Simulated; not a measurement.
# Ni8S8Tl4, r2SCAN: a self-consistent calculation at fixed positions

Program: an electronic-structure code (development build), plane waves with its own PAW datasets. The cell is disordered. It was generated, and needn't be a real material.

## Input

Lengths are in Å, energies in eV and positions fractional. Keys for the starting density, mixing and convergence are left out.

```yaml
crystal:
  lattice:
    - [9.79517, -0.197925, -0.32119]
    - [0.820543, 6.953956, 0.798003]
    - [-0.556005, -0.548289, 5.602981]
  atoms:
    - { symbol: Ni, position: [0.492852, 0.33898, 0.228284] }
    - { symbol: Ni, position: [0.913067, 0.020481, 0.595326] }
    - { symbol: Ni, position: [0.839653, 0.839429, 0.981291] }
    - { symbol: Ni, position: [0.648306, 0.587, 0.031757] }
    - { symbol: Ni, position: [0.822739, 0.294266, 0.246615] }
    - { symbol: Ni, position: [0.680865, 0.171217, 0.832372] }
    - { symbol: Ni, position: [0.121698, 0.380184, 0.4445] }
    - { symbol: Ni, position: [0.671497, 0.995496, 0.295903] }
    - { symbol: S, position: [0.40199, 0.760908, 0.916192] }
    - { symbol: S, position: [0.965919, 0.294185, 0.890325] }
    - { symbol: S, position: [0.037969, 0.056761, 0.220432] }
    - { symbol: S, position: [0.009029, 0.729581, 0.360384] }
    - { symbol: S, position: [0.448996, 0.029449, 0.67094] }
    - { symbol: S, position: [0.207218, 0.370253, 0.97279] }
    - { symbol: S, position: [0.051727, 0.643953, 0.790868] }
    - { symbol: S, position: [0.217709, 0.688218, 0.154084] }
    - { symbol: Tl, position: [0.789619, 0.559507, 0.618177] }
    - { symbol: Tl, position: [0.50169, 0.711806, 0.417853] }
    - { symbol: Tl, position: [0.422825, 0.408132, 0.721677] }
    - { symbol: Tl, position: [0.314242, 0.042316, 0.209788] }
kpoints:
  mp_grid: { grid: [2, 3, 3], shift: [0.5, 0.5, 0.0] }
magnetization:
  spin_polarized: false
scf:
  occupations: { method: gaussian, width: 0.17 }
  lower_state_search: "off"
hamiltonian:
  pseudopotentials: { kind: paw }
  xc: r2scan
basis:
  ecutwfc: 500
```

## Result

- Free energy: -99826.9856 eV per cell, -4991.3493 eV per atom (its zero depends on the PAW datasets)
- Energy extrapolated to zero smearing: -99826.8132 eV per cell
- Valence electrons: 244
- k-points at the start of the run: 9
- Spin: not polarised

Electrons near each atom are the smooth valence density's integral over a sphere (radii in Å: Ni 1.38, S 1.32, Tl 1.40). The spheres may overlap, only waves up to 11 Å⁻¹ are summed, and the values aren't ionic charges.

| Atom | Electrons |
|---|---|
| Ni 1 | 17.16 |
| Ni 2 | 17.16 |
| Ni 3 | 17.16 |
| Ni 4 | 17.21 |
| Ni 5 | 17.20 |
| Ni 6 | 17.07 |
| Ni 7 | 17.03 |
| Ni 8 | 17.08 |
| S 9 | 5.28 |
| S 10 | 5.19 |
| S 11 | 5.21 |
| S 12 | 5.21 |
| S 13 | 5.22 |
| S 14 | 5.27 |
| S 15 | 5.20 |
| S 16 | 5.23 |
| Tl 17 | 11.27 |
| Tl 18 | 11.36 |
| Tl 19 | 11.33 |
| Tl 20 | 11.35 |

Long-wave Fourier components of the smooth valence density, as its integral over the cell times exp(-iG·r), in electrons:

| h k l | d, Å | Re | Im |
|---|---|---|---|
| 1 0 0 | 9.678 | -9.18 | 49.1 |
| 0 1 0 | 7.016 | -1.91 | -22.2 |
| 1 1 0 | 5.953 | 9.06 | 20.1 |
| 0 0 1 | 5.609 | 5.14 | -27.0 |
| 1 -1 0 | 5.442 | 14.3 | 17.5 |
| 1 0 -1 | 5.152 | -11.3 | 4.71 |
| 2 0 0 | 4.839 | -3.92 | 5.18 |
| 1 0 1 | 4.601 | -20.1 | 28.6 |
| 0 1 1 | 4.418 | -12.7 | 8.53 |
| 0 1 -1 | 4.345 | 7.65 | 14.6 |
| 1 1 -1 | 4.222 | 21.7 | -1.02 |
| 2 1 0 | 4.171 | -16.0 | 23.6 |
| 1 -1 -1 | 4.086 | 7.57 | -31.9 |
| 1 1 1 | 3.956 | -5.85 | 6.69 |

This state isn't known to be the ground state.
